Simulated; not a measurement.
# Mo2Rh6, PBE: a self-consistent calculation at fixed positions

Program: an electronic-structure code (development build), plane waves with its own PAW datasets. The cell is a known structure type with other elements put in, then strained and with its atoms displaced. It was generated, and needn't be a real material.

## Input

Lengths are in Å, energies in eV and positions fractional. Keys for the starting density, mixing and convergence are left out.

```yaml
crystal:
  lattice:
    - [5.325413, -0.142732, -0.08605]
    - [-2.786316, 4.861727, 0.026644]
    - [-0.068644, -0.015089, 4.206155]
  atoms:
    - { symbol: Mo, position: [0.36742, 0.683947, 0.256522] }
    - { symbol: Mo, position: [0.652275, 0.293543, 0.752729] }
    - { symbol: Rh, position: [0.780207, 0.650699, 0.273431] }
    - { symbol: Rh, position: [0.193477, 0.803134, 0.765023] }
    - { symbol: Rh, position: [0.309745, 0.156117, 0.227566] }
    - { symbol: Rh, position: [0.211608, 0.310106, 0.717496] }
    - { symbol: Rh, position: [0.80388, 0.145237, 0.266833] }
    - { symbol: Rh, position: [0.665011, 0.821111, 0.744716] }
kpoints:
  mp_grid: { grid: [4, 4, 4], shift: [0.0, 0.5, 0.0] }
magnetization:
  spin_polarized: false
scf:
  occupations: { method: fermi_dirac }
  lower_state_search: "off"
hamiltonian:
  pseudopotentials: { kind: paw }
  xc: pbe
basis:
  ecutwfc: 420
```

## Result

- Free energy: -48328.1969 eV per cell, -6041.0246 eV per atom (its zero depends on the PAW datasets)
- Energy extrapolated to zero smearing: -48328.0842 eV per cell
- Valence electrons: 130
- k-points at the start of the run: 32
- Spin: not polarised

Electrons near each atom are the smooth valence density's integral over a sphere (radii in Å: Mo 1.40, Rh 1.40). The spheres may overlap, only waves up to 11 Å⁻¹ are summed, and the values aren't ionic charges.

| Atom | Electrons |
|---|---|
| Mo 1 | 13.28 |
| Mo 2 | 13.04 |
| Rh 3 | 16.78 |
| Rh 4 | 16.70 |
| Rh 5 | 16.79 |
| Rh 6 | 16.78 |
| Rh 7 | 16.77 |
| Rh 8 | 16.93 |

Long-wave Fourier components of the smooth valence density, as its integral over the cell times exp(-iG·r), in electrons:

| h k l | d, Å | Re | Im |
|---|---|---|---|
| 0 1 0 | 4.785 | 6.37 | 0.99 |
| 1 -1 0 | 4.756 | 7.11 | 2.41 |
| 1 0 0 | 4.548 | -10.1 | 0.09 |
| 0 0 1 | 4.204 | -3.62 | 0.01 |
| 1 -1 -1 | 3.190 | 0.21 | -0.64 |
| 0 1 -1 | 3.171 | 6.43 | 1.61 |
| 0 1 1 | 3.146 | -1.97 | -0.35 |
| 1 0 -1 | 3.138 | -11.0 | -2.80 |
| 1 -1 1 | 3.111 | -5.05 | -6.87 |
| 1 0 1 | 3.039 | 8.63 | -2.98 |
| 1 -2 0 | 2.802 | -3.33 | 6.13 |
| 1 1 0 | 2.674 | -5.71 | -2.30 |
| 2 -1 0 | 2.659 | -8.08 | -2.76 |
| 0 2 0 | 2.393 | -35.2 | -7.70 |

This state isn't known to be the ground state.
